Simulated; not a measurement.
# Pd12B4, r2SCAN +U: a self-consistent calculation at fixed positions

Program: an electronic-structure code (development build), plane waves with its own PAW datasets. The cell is strained, with displaced atoms. It was generated, and needn't be a real material.

## Input

Lengths are in Å, energies in eV and positions fractional. Keys for the starting density, mixing and convergence are left out.

```yaml
crystal:
  lattice:
    - [5.433562, 0.013283, 0.077056]
    - [0.018391, 7.457017, 0.067668]
    - [0.068327, 0.043339, 4.728572]
  atoms:
    - { symbol: Pd, position: [0.986227, 0.259747, 0.856724] }
    - { symbol: Pd, position: [0.487185, 0.734661, 0.337755] }
    - { symbol: Pd, position: [0.525771, 0.249788, 0.6465] }
    - { symbol: Pd, position: [0.910186, 0.753622, 0.182645] }
    - { symbol: B, position: [0.932742, 0.252139, 0.431814] }
    - { symbol: B, position: [0.63677, 0.737837, 0.933154] }
    - { symbol: B, position: [0.419631, 0.254935, 0.08307] }
    - { symbol: B, position: [0.089238, 0.753032, 0.5263] }
    - { symbol: Pd, position: [0.160424, 0.037346, 0.373269] }
    - { symbol: Pd, position: [0.275347, 0.932025, 0.867368] }
    - { symbol: Pd, position: [0.661957, 0.434504, 0.127817] }
    - { symbol: Pd, position: [0.829695, 0.564733, 0.660612] }
    - { symbol: Pd, position: [0.82523, 0.94683, 0.70347] }
    - { symbol: Pd, position: [0.700752, 0.09574, 0.175526] }
    - { symbol: Pd, position: [0.307981, 0.565995, 0.834366] }
    - { symbol: Pd, position: [0.159008, 0.429874, 0.309868] }
kpoints:
  mp_grid: { grid: [4, 3, 4], shift: [0.0, 0.5, 0.0] }
magnetization:
  spin_polarized: false
scf:
  occupations: { method: fermi_dirac }
  lower_state_search: "off"
hamiltonian:
  pseudopotentials: { kind: paw }
  xc: r2scan
  hubbard:
    projectors: all-electron-ortho-atomic
    sites: [{ species: Pd, l: d, u_eff: 3.69 }]
basis:
  ecutwfc: 500
```

## Result

- Free energy: -84441.1707 eV per cell, -5277.5732 eV per atom (its zero depends on the PAW datasets)
- Energy extrapolated to zero smearing: -84441.0961 eV per cell
- Valence electrons: 228
- k-points at the start of the run: 26
- Spin: not polarised

Electrons near each atom are the smooth valence density's integral over a sphere (radii in Å: Pd 1.40, B 1.15). The spheres may overlap, only waves up to 11 Å⁻¹ are summed, and the values aren't ionic charges.

| Atom | Electrons |
|---|---|
| Pd 1 | 17.82 |
| Pd 2 | 17.72 |
| Pd 3 | 17.58 |
| Pd 4 | 18.10 |
| B 5 | 3.29 |
| B 6 | 3.18 |
| B 7 | 3.15 |
| B 8 | 3.10 |
| Pd 9 | 17.82 |
| Pd 10 | 17.55 |
| Pd 11 | 18.01 |
| Pd 12 | 17.87 |
| Pd 13 | 17.83 |
| Pd 14 | 17.91 |
| Pd 15 | 17.63 |
| Pd 16 | 17.85 |

Eigenvalues of the Hubbard occupation matrices (for one spin):

- Pd 1 4d: 0.90 0.93 0.95 0.97 0.97
- Pd 2 4d: 0.90 0.92 0.95 0.97 0.98
- Pd 3 4d: 0.90 0.93 0.95 0.97 0.97
- Pd 4 4d: 0.90 0.92 0.93 0.98 0.98
- Pd 9 4d: 0.89 0.93 0.95 0.96 0.97
- Pd 10 4d: 0.91 0.94 0.96 0.96 0.97
- Pd 11 4d: 0.89 0.92 0.94 0.96 0.97
- Pd 12 4d: 0.88 0.94 0.95 0.96 0.96
- Pd 13 4d: 0.88 0.94 0.95 0.96 0.97
- Pd 14 4d: 0.88 0.92 0.95 0.96 0.96
- Pd 15 4d: 0.90 0.94 0.96 0.96 0.97
- Pd 16 4d: 0.86 0.93 0.95 0.96 0.97

Long-wave Fourier components of the smooth valence density, as its integral over the cell times exp(-iG·r), in electrons:

| h k l | d, Å | Re | Im |
|---|---|---|---|
| 0 1 0 | 7.456 | -2.51 | -1.45 |
| 1 0 0 | 5.432 | 8.65 | 10.7 |
| 0 0 1 | 4.726 | 4.83 | -1.11 |
| 1 1 0 | 4.400 | 10.5 | -0.52 |
| 1 -1 0 | 4.381 | 3.95 | -1.19 |
| 0 1 1 | 4.025 | 3.44 | -0.97 |
| 0 1 -1 | 3.960 | -10.1 | -3.60 |
| 0 2 0 | 3.728 | 11.9 | 0.01 |
| 1 0 1 | 3.617 | 2.25 | 7.67 |
| 1 0 -1 | 3.516 | -3.16 | 1.03 |
| 1 1 1 | 3.276 | 12.4 | 4.37 |
| 1 -1 1 | 3.233 | -6.51 | -0.76 |
| 1 -1 -1 | 3.193 | -13.4 | 8.39 |
| 1 1 -1 | 3.167 | 14.7 | -6.16 |

This state isn't known to be the ground state.
